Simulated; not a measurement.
# La2Br4, PBE: a self-consistent calculation at fixed positions

Program: an electronic-structure code (development build), plane waves with its own PAW datasets. The cell is strained, with displaced atoms. It was generated, and needn't be a real material.

## Input

Lengths are in Å, energies in eV and positions fractional. Keys for the starting density, mixing and convergence are left out.

```yaml
crystal:
  lattice:
    - [2.022264, 3.55809, 0.023725]
    - [-2.087061, 3.595501, 0.038172]
    - [-0.048993, 0.12119, 14.08753]
  atoms:
    - { symbol: La, position: [0.051742, 0.977268, 0.251666] }
    - { symbol: La, position: [0.968818, 0.987582, 0.75019] }
    - { symbol: Br, position: [0.354219, 0.329202, 0.373902] }
    - { symbol: Br, position: [0.670225, 0.679022, 0.882365] }
    - { symbol: Br, position: [0.315621, 0.302315, 0.11944] }
    - { symbol: Br, position: [0.674501, 0.680878, 0.604167] }
kpoints:
  mp_grid: { grid: [5, 5, 2], shift: [0.0, 0.5, 0.5] }
magnetization:
  spin_polarized: false
scf:
  occupations: { method: fermi_dirac }
  lower_state_search: "off"
hamiltonian:
  pseudopotentials: { kind: paw }
  xc: pbe
basis:
  ecutwfc: 420
```

## Result

- Free energy: -23643.1708 eV per cell, -3940.5285 eV per atom (its zero depends on the PAW datasets)
- Energy extrapolated to zero smearing: -23643.0718 eV per cell
- Valence electrons: 50
- k-points at the start of the run: 25
- Spin: not polarised

Electrons near each atom are the smooth valence density's integral over a sphere (radii in Å: La 1.40, Br 1.40). The spheres may overlap, only waves up to 11 Å⁻¹ are summed, and the values aren't ionic charges.

| Atom | Electrons |
|---|---|
| La 1 | 8.26 |
| La 2 | 8.19 |
| Br 3 | 6.16 |
| Br 4 | 6.13 |
| Br 5 | 6.14 |
| Br 6 | 6.08 |

Long-wave Fourier components of the smooth valence density, as its integral over the cell times exp(-iG·r), in electrons:

| h k l | d, Å | Re | Im |
|---|---|---|---|
| 0 0 1 | 14.086 | -0.27 | -0.75 |
| 0 0 2 | 7.043 | -15.2 | 0.35 |
| 0 0 3 | 4.695 | -0.44 | 1.31 |
| 0 1 0 | 3.591 | 3.99 | 1.07 |
| 1 1 0 | 3.576 | 1.14 | 0.43 |
| 1 0 0 | 3.535 | 2.53 | -0.44 |
| 0 0 4 | 3.521 | -3.80 | -2.08 |
| 0 1 1 | 3.492 | -8.18 | -0.42 |
| 1 1 1 | 3.480 | 4.69 | -0.47 |
| 0 1 -1 | 3.467 | 8.85 | -0.54 |
| 1 1 -1 | 3.452 | -6.16 | -0.40 |
| 1 0 1 | 3.431 | -10.3 | -0.08 |
| 1 0 -1 | 3.427 | 11.2 | -1.10 |
| 0 1 2 | 3.218 | -9.65 | -0.60 |

This state isn't known to be the ground state.
